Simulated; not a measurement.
# La2Se4Nb2O2, PBE: a self-consistent calculation at fixed positions

Program: an electronic-structure code (development build), plane waves with its own PAW datasets. The cell is a known structure type with other elements put in, then strained and with its atoms displaced. It was generated, and needn't be a real material.

## Input

Lengths are in Å, energies in eV and positions fractional. Keys for the starting density, mixing and convergence are left out.

```yaml
crystal:
  lattice:
    - [-0.031604, 3.879415, -0.017144]
    - [5.902409, -1.987336, -0.035787]
    - [0.092283, 0.036991, -8.495353]
  atoms:
    - { symbol: La, position: [0.237776, 0.45847, 0.805346] }
    - { symbol: La, position: [0.806108, 0.526317, 0.202576] }
    - { symbol: Se, position: [0.979187, 0.927873, 0.781939] }
    - { symbol: Se, position: [0.072859, 0.086675, 0.225692] }
    - { symbol: Se, position: [0.673252, 0.302634, 0.509451] }
    - { symbol: Se, position: [0.408378, 0.712972, 0.461858] }
    - { symbol: Nb, position: [0.520662, 0.988095, 0.01264] }
    - { symbol: Nb, position: [0.988988, 0.997703, 0.490321] }
    - { symbol: O, position: [0.673618, 0.346332, 0.94579] }
    - { symbol: O, position: [0.293471, 0.681552, 0.053866] }
kpoints:
  mp_grid: { grid: [5, 3, 2], shift: [0.0, 0.0, 0.0] }
magnetization:
  spin_polarized: false
scf:
  occupations: { method: fermi_dirac }
  lower_state_search: "off"
hamiltonian:
  pseudopotentials: { kind: paw }
  xc: pbe
basis:
  ecutwfc: 420
```

## Result

- Free energy: -44627.5629 eV per cell, -4462.7563 eV per atom (its zero depends on the PAW datasets)
- Energy extrapolated to zero smearing: -44627.4529 eV per cell
- Valence electrons: 124
- k-points at the start of the run: 16
- Spin: not polarised

Electrons near each atom are the smooth valence density's integral over a sphere (radii in Å: La 1.40, Se 1.40, Nb 1.40, O 0.95). The spheres may overlap, only waves up to 11 Å⁻¹ are summed, and the values aren't ionic charges.

| Atom | Electrons |
|---|---|
| La 1 | 8.23 |
| La 2 | 8.35 |
| Se 3 | 15.21 |
| Se 4 | 15.38 |
| Se 5 | 15.21 |
| Se 6 | 15.27 |
| Nb 7 | 11.60 |
| Nb 8 | 11.65 |
| O 9 | 5.71 |
| O 10 | 5.82 |

Long-wave Fourier components of the smooth valence density, as its integral over the cell times exp(-iG·r), in electrons:

| h k l | d, Å | Re | Im |
|---|---|---|---|
| 0 0 1 | 8.494 | -7.70 | -4.62 |
| 0 1 0 | 5.885 | 17.2 | -0.12 |
| 0 1 1 | 4.880 | -0.68 | 0.43 |
| 0 1 -1 | 4.796 | 5.05 | 1.23 |
| 0 0 2 | 4.247 | 16.2 | 5.89 |
| 1 -1 0 | 3.702 | 5.33 | 0.70 |
| 1 0 0 | 3.666 | 5.90 | 1.43 |
| 0 1 2 | 3.475 | -10.3 | 0.74 |
| 0 1 -2 | 3.414 | -2.55 | 2.24 |
| 1 -1 1 | 3.397 | -3.43 | -0.51 |
| 1 -1 -1 | 3.390 | -6.01 | -4.71 |
| 1 0 1 | 3.384 | -1.59 | -3.32 |
| 1 0 -1 | 3.349 | 3.91 | -6.41 |
| 0 2 0 | 2.943 | 9.37 | 3.42 |

This state isn't known to be the ground state.
